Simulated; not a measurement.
# Cm2O2, PBE: a self-consistent calculation at fixed positions

Program: an electronic-structure code (development build), plane waves with its own PAW datasets. The cell is strained, with displaced atoms. It was generated, and needn't be a real material.

## Input

Lengths are in Å, energies in eV and positions fractional. Keys for the starting density, mixing and convergence are left out.

```yaml
crystal:
  lattice:
    - [-2.597919, -0.000303, 2.594121]
    - [2.588471, 0.000708, 2.584674]
    - [0.001011, 5.180019, 0.000405]
  atoms:
    - { symbol: Cm, position: [0.986768, 0.016431, 0.978502] }
    - { symbol: Cm, position: [0.464521, 0.417422, 0.491065] }
    - { symbol: O, position: [0.013408, 0.957611, 0.526428] }
    - { symbol: O, position: [0.541671, 0.477636, 0.042305] }
kpoints:
  mp_grid: { grid: [5, 5, 4], shift: [0.5, 0.0, 0.0] }
magnetization:
  spin_polarized: false
scf:
  occupations: { method: fermi_dirac }
  lower_state_search: "off"
hamiltonian:
  pseudopotentials: { kind: paw }
  xc: pbe
basis:
  ecutwfc: 420
```

## Result

- Free energy: -33519.8058 eV per cell, -8379.9514 eV per atom (its zero depends on the PAW datasets)
- Energy extrapolated to zero smearing: -33519.2838 eV per cell
- Valence electrons: 48
- k-points at the start of the run: 51
- Spin: not polarised

Electrons near each atom are the smooth valence density's integral over a sphere (radii in Å: Cm 1.40, O 0.95). The spheres may overlap, only waves up to 11 Å⁻¹ are summed, and the values aren't ionic charges.

| Atom | Electrons |
|---|---|
| Cm 1 | 15.53 |
| Cm 2 | 15.53 |
| O 3 | 5.59 |
| O 4 | 5.58 |

Long-wave Fourier components of the smooth valence density, as the integral over the cell of the density times exp(-iG·r), in electrons:

| h k l | d, Å | Re | Im |
|---|---|---|---|
| 0 0 1 | 5.180 | -0.22 | 0.60 |
| 1 0 0 | 3.671 | 0.40 | -0.74 |
| 0 1 0 | 3.658 | 1.34 | -6.35 |
| 1 0 -1 | 2.995 | 10.2 | 0.72 |
| 1 0 1 | 2.995 | 10.5 | 8.10 |
| 0 1 1 | 2.989 | 8.85 | 5.66 |
| 0 1 -1 | 2.987 | 9.81 | -1.61 |
| 1 -1 0 | 2.593 | 23.4 | -3.82 |
| 0 0 2 | 2.590 | 23.3 | -0.24 |
| 1 1 0 | 2.589 | 22.1 | 5.60 |
| 1 -1 -1 | 2.319 | 0.43 | 2.98 |
| 1 -1 1 | 2.318 | -0.46 | 3.44 |
| 1 1 1 | 2.316 | 1.80 | -5.67 |
| 1 1 -1 | 2.316 | 1.71 | -6.24 |

This state isn't known to be the ground state. Spin polarisation was switched off, and a magnetic state may lie much lower.
